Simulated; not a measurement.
# Cu2Dy2, PBE +U: a self-consistent calculation at fixed positions

Program: an electronic-structure code (development build), plane waves with its own PAW datasets. The cell matches entry 1524193 of the Crystallography Open Database, at 1.016 times its volume per atom.

## Input

Lengths are in Å, energies in eV and positions fractional. Keys for the starting density, mixing and convergence are left out.

```yaml
crystal:
  lattice:
    - [3.47858971, 3.47858971, 0.0]
    - [3.47858971, -3.47858971, 0.0]
    - [0.0, 0.0, 3.47858971]
  atoms:
    - { symbol: Cu, position: [0.0, 0.0, 0.0], spin: 1.0 }
    - { symbol: Cu, position: [0.5, 0.5, 0.0], spin: -1.0 }
    - { symbol: Dy, position: [0.0, 0.5, 0.5], spin: 5.0 }
    - { symbol: Dy, position: [0.5, 0.0, 0.5], spin: -5.0 }
kpoints:
  mp_grid: { grid: [4, 4, 5], shift: [0.0, 0.0, 0.0] }
magnetization:
  spin_polarized: true
scf:
  occupations: { method: fermi_dirac }
hamiltonian:
  pseudopotentials: { kind: paw }
  xc: pbe
  hubbard:
    projectors: all-electron-ortho-atomic
    sites:
      - { species: Cu, l: d, u_eff: 5.49 }
      - { species: Dy, l: f, u_eff: 5.98 }
basis:
  ecutwfc: 420
```

## Result

- Free energy: -34459.4765 eV per cell, -8614.8691 eV per atom (its zero depends on the PAW datasets)
- Energy extrapolated to zero smearing: -34459.4331 eV per cell
- Valence electrons: 78
- k-points at the start of the run: 42 (the crystal's symmetry wasn't imposed)
- Spin: collinear
- Total spin moment of the cell: about 0.0 μB

Electrons near each atom are the smooth valence density's integral over a sphere (radii in Å: Cu 1.40, Dy 1.40). The spheres may overlap, only waves up to 11 Å⁻¹ are summed, and the values aren't ionic charges. The spin moments are the program's own, from other spheres that don't overlap.

| Atom | Electrons | Spin moment, μB |
|---|---|---|
| Cu 1 | 18.51 | 0.00 |
| Cu 2 | 18.51 | 0.00 |
| Dy 3 | 17.63 | 5.13 |
| Dy 4 | 17.63 | -5.13 |

Long-wave Fourier components of the smooth valence density, as its integral over the cell times exp(-iG·r), in electrons:

| h k l | d, Å | Re | Im |
|---|---|---|---|
| 0 0 1 | 3.479 | 3.68 | 0.00 |
| 1 1 0 | 3.479 | 3.68 | 0.00 |
| 1 -1 0 | 3.479 | 3.70 | 0.00 |
| 0 2 0 | 2.460 | 47.4 | 0.00 |
| 1 1 1 | 2.460 | 47.4 | 0.00 |
| 1 1 -1 | 2.460 | 47.4 | 0.00 |
| 1 -1 1 | 2.460 | 47.4 | 0.00 |
| 1 -1 -1 | 2.460 | 47.4 | 0.00 |
| 2 0 0 | 2.460 | 47.4 | 0.00 |
| 0 2 1 | 2.008 | 5.50 | 0.00 |
| 0 2 -1 | 2.008 | 5.50 | 0.00 |
| 2 0 1 | 2.008 | 5.50 | 0.00 |
| 2 0 -1 | 2.008 | 5.50 | 0.00 |
| 0 0 2 | 1.739 | 34.1 | 0.00 |

This state isn't known to be the ground state. An open f shell has many self-consistent states, and a run often ends in a higher one.
